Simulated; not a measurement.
# Os2O4, PBE: a self-consistent calculation at fixed positions

Program: an electronic-structure code (development build), plane waves with its own PAW datasets. The cell matches entry 9007542 of the Crystallography Open Database, at 0.998 times its volume per atom.

## Input

Lengths are in Å, energies in eV and positions fractional. Keys for the starting density, mixing and convergence are left out.

```yaml
crystal:
  lattice:
    - [4.497702, 0.0, 0.0]
    - [0.0, 4.497702, 0.0]
    - [0.0, 0.0, 3.182062]
  atoms:
    - { symbol: Os, position: [0.0, 0.0, 0.0] }
    - { symbol: Os, position: [0.5, 0.5, 0.5] }
    - { symbol: O, position: [0.3081, 0.3081, 0.0] }
    - { symbol: O, position: [0.1919, 0.8081, 0.5] }
    - { symbol: O, position: [0.6919, 0.6919, 0.0] }
    - { symbol: O, position: [0.8081, 0.1919, 0.5] }
kpoints:
  mp_grid: { grid: [4, 4, 6], shift: [0.5, 0.5, 0.0] }
magnetization:
  spin_polarized: false
scf:
  occupations: { method: fermi_dirac }
  lower_state_search: "off"
hamiltonian:
  pseudopotentials: { kind: paw }
  xc: pbe
basis:
  ecutwfc: 420
```

## Result

- Free energy: -25034.3580 eV per cell, -4172.3930 eV per atom (its zero depends on the PAW datasets)
- Energy extrapolated to zero smearing: -25034.3011 eV per cell
- Valence electrons: 56
- k-points at the start of the run: 12
- Spin: not polarised

Electrons near each atom are the smooth valence density's integral over a sphere (radii in Å: Os 1.40, O 0.95). The spheres may overlap, only waves up to 11 Å⁻¹ are summed, and the values aren't ionic charges.

| Atom | Electrons |
|---|---|
| Os 1 | 15.44 |
| Os 2 | 15.44 |
| O 3 | 5.79 |
| O 4 | 5.79 |
| O 5 | 5.79 |
| O 6 | 5.79 |

Long-wave Fourier components of the smooth valence density, as its integral over the cell times exp(-iG·r), in electrons:

| h k l | d, Å | Re | Im |
|---|---|---|---|
| 1 1 0 | 3.180 | 21.2 | 0.00 |
| 1 -1 0 | 3.180 | 21.2 | 0.00 |
| 0 1 1 | 2.598 | 9.65 | 0.00 |
| 0 1 -1 | 2.598 | 9.65 | 0.00 |
| 1 0 1 | 2.598 | 9.65 | 0.00 |
| 1 0 -1 | 2.598 | 9.65 | 0.00 |
| 1 1 1 | 2.249 | -11.9 | 0.00 |
| 1 1 -1 | 2.249 | -11.9 | 0.00 |
| 1 -1 1 | 2.249 | 11.9 | 0.00 |
| 1 -1 -1 | 2.249 | 11.9 | 0.00 |
| 0 2 0 | 2.249 | 2.29 | 0.00 |
| 2 0 0 | 2.249 | 2.29 | 0.00 |
| 1 2 0 | 2.011 | 7.65 | 0.00 |
| 1 -2 0 | 2.011 | -7.65 | 0.00 |

This state isn't known to be the ground state.
